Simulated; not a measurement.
# CdMoF6, a composed functional: a self-consistent calculation at fixed positions

Program: an electronic-structure code (development build), plane waves with its own PAW datasets. The cell is a known structure type with other elements put in, at an estimated volume. It was generated, and needn't be a real material.

## Input

Lengths are in Å, energies in eV and positions fractional. Keys for the starting density, mixing and convergence are left out.

```yaml
crystal:
  lattice:
    - [2.607275, 4.515933, 0.0]
    - [-2.607275, 4.515933, 0.0]
    - [0.0, -3.010622, 4.759718]
  atoms:
    - { symbol: Cd, position: [0.5, 0.5, 0.5] }
    - { symbol: Mo, position: [0.0, 0.0, 0.0], spin: 2.0 }
    - { symbol: F, position: [0.22, 0.63, 0.775] }
    - { symbol: F, position: [0.925, 0.22, 0.775] }
    - { symbol: F, position: [0.63, 0.925, 0.775] }
    - { symbol: F, position: [0.78, 0.37, 0.225] }
    - { symbol: F, position: [0.075, 0.78, 0.225] }
    - { symbol: F, position: [0.37, 0.075, 0.225] }
kpoints:
  mp_grid: { grid: [4, 4, 4], shift: [0.0, 0.0, 0.0] }
magnetization:
  spin_polarized: true
scf:
  occupations: { method: fermi_dirac }
hamiltonian:
  pseudopotentials: { kind: paw }
  xc:
    exchange: { pbe: { weight: 1.0, kappa: 1.151, mu: 0.2152 } }
    correlation: lda
basis:
  ecutwfc: 420
```

## Result

- Free energy: -18227.1790 eV per cell, -2278.3974 eV per atom (its zero depends on the PAW datasets)
- Energy extrapolated to zero smearing: -18227.0935 eV per cell
- Valence electrons: 76
- k-points at the start of the run: 36 (the crystal's symmetry wasn't imposed)
- Spin: collinear
- Total spin moment of the cell: about 2.0 μB

Electrons near each atom are the smooth valence density's integral over a sphere (radii in Å: Cd 1.40, Mo 1.40, F 0.96). The spheres may overlap, only waves up to 11 Å⁻¹ are summed, and the values aren't ionic charges. The spin moments are the program's own, from other spheres that don't overlap.

| Atom | Electrons | Spin moment, μB |
|---|---|---|
| Cd 1 | 18.51 | 0.01 |
| Mo 2 | 13.99 | 0.98 |
| F 3 | 6.80 | 0.04 |
| F 4 | 6.80 | 0.04 |
| F 5 | 6.80 | 0.04 |
| F 6 | 6.80 | 0.04 |
| F 7 | 6.80 | 0.04 |
| F 8 | 6.80 | 0.04 |

Long-wave Fourier components of the smooth valence density, as its integral over the cell times exp(-iG·r), in electrons:

| h k l | d, Å | Re | Im |
|---|---|---|---|
| 0 0 1 | 4.760 | -0.08 | 0.00 |
| 1 1 -1 | 4.306 | -1.16 | 0.00 |
| 0 1 0 | 4.306 | -1.16 | 0.00 |
| 1 0 0 | 4.306 | -1.16 | 0.00 |
| 1 1 0 | 3.817 | 27.5 | 0.00 |
| 0 1 -1 | 3.817 | 27.5 | 0.00 |
| 1 0 -1 | 3.817 | 27.5 | 0.00 |
| 1 1 -2 | 2.800 | 18.5 | 0.00 |
| 0 1 1 | 2.800 | 18.5 | 0.00 |
| 1 0 1 | 2.800 | 18.5 | 0.00 |
| 1 2 -1 | 2.607 | 4.60 | 0.00 |
| 2 1 -1 | 2.607 | 4.60 | 0.00 |
| 1 -1 0 | 2.607 | 4.60 | 0.00 |
| 1 1 1 | 2.414 | -8.48 | 0.00 |

This state isn't known to be the ground state.
